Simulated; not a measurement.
# CsCdBr3, PBE: a self-consistent calculation at fixed positions

Program: an electronic-structure code (development build), plane waves with its own PAW datasets. The cell is a known structure type with other elements put in, at an estimated volume. It was generated, and needn't be a real material.

## Input

Lengths are in Å, energies in eV and positions fractional. Keys for the starting density, mixing and convergence are left out.

```yaml
crystal:
  lattice:
    - [5.428743, 0.0, 0.0]
    - [0.0, 5.428743, 0.0]
    - [0.0, 0.0, 5.428743]
  atoms:
    - { symbol: Cs, position: [0.0, 0.0, 0.0] }
    - { symbol: Cd, position: [0.5, 0.5, 0.5] }
    - { symbol: Br, position: [0.0, 0.5, 0.5] }
    - { symbol: Br, position: [0.5, 0.0, 0.5] }
    - { symbol: Br, position: [0.5, 0.5, 0.0] }
kpoints:
  mp_grid: { grid: [4, 4, 4], shift: [0.0, 0.0, 0.0] }
magnetization:
  spin_polarized: false
scf:
  occupations: { method: fermi_dirac, width: 0.0254 }
  lower_state_search: "off"
hamiltonian:
  pseudopotentials: { kind: paw }
  xc: pbe
basis:
  ecutwfc: 420
```

## Result

- Free energy: -22280.8806 eV per cell, -4456.1761 eV per atom (its zero depends on the PAW datasets)
- Energy extrapolated to zero smearing: -22280.8806 eV per cell
- Valence electrons: 50
- k-points at the start of the run: 10
- Spin: not polarised

Electrons near each atom are the smooth valence density's integral over a sphere (radii in Å: Cs 1.40, Cd 1.40, Br 1.40). The spheres may overlap, only waves up to 11 Å⁻¹ are summed, and the values aren't ionic charges.

| Atom | Electrons |
|---|---|
| Cs 1 | 6.68 |
| Cd 2 | 18.64 |
| Br 3 | 6.12 |
| Br 4 | 6.12 |
| Br 5 | 6.12 |

Long-wave Fourier components of the smooth valence density, as the integral over the cell of the density times exp(-iG·r), in electrons:

| h k l | d, Å | Re | Im |
|---|---|---|---|
| 0 0 1 | 5.429 | -16.5 | 0.00 |
| 0 1 0 | 5.429 | -16.5 | 0.00 |
| 1 0 0 | 5.429 | -16.5 | 0.00 |
| 0 1 1 | 3.839 | 15.6 | 0.00 |
| 0 1 -1 | 3.839 | 15.6 | 0.00 |
| 1 0 1 | 3.839 | 15.6 | 0.00 |
| 1 0 -1 | 3.839 | 15.6 | 0.00 |
| 1 1 0 | 3.839 | 15.6 | 0.00 |
| 1 -1 0 | 3.839 | 15.6 | 0.00 |
| 1 1 1 | 3.134 | -1.20 | 0.00 |
| 1 1 -1 | 3.134 | -1.20 | 0.00 |
| 1 -1 1 | 3.134 | -1.20 | 0.00 |
| 1 -1 -1 | 3.134 | -1.20 | 0.00 |
| 0 0 2 | 2.714 | 21.8 | 0.00 |

This state isn't known to be the ground state.
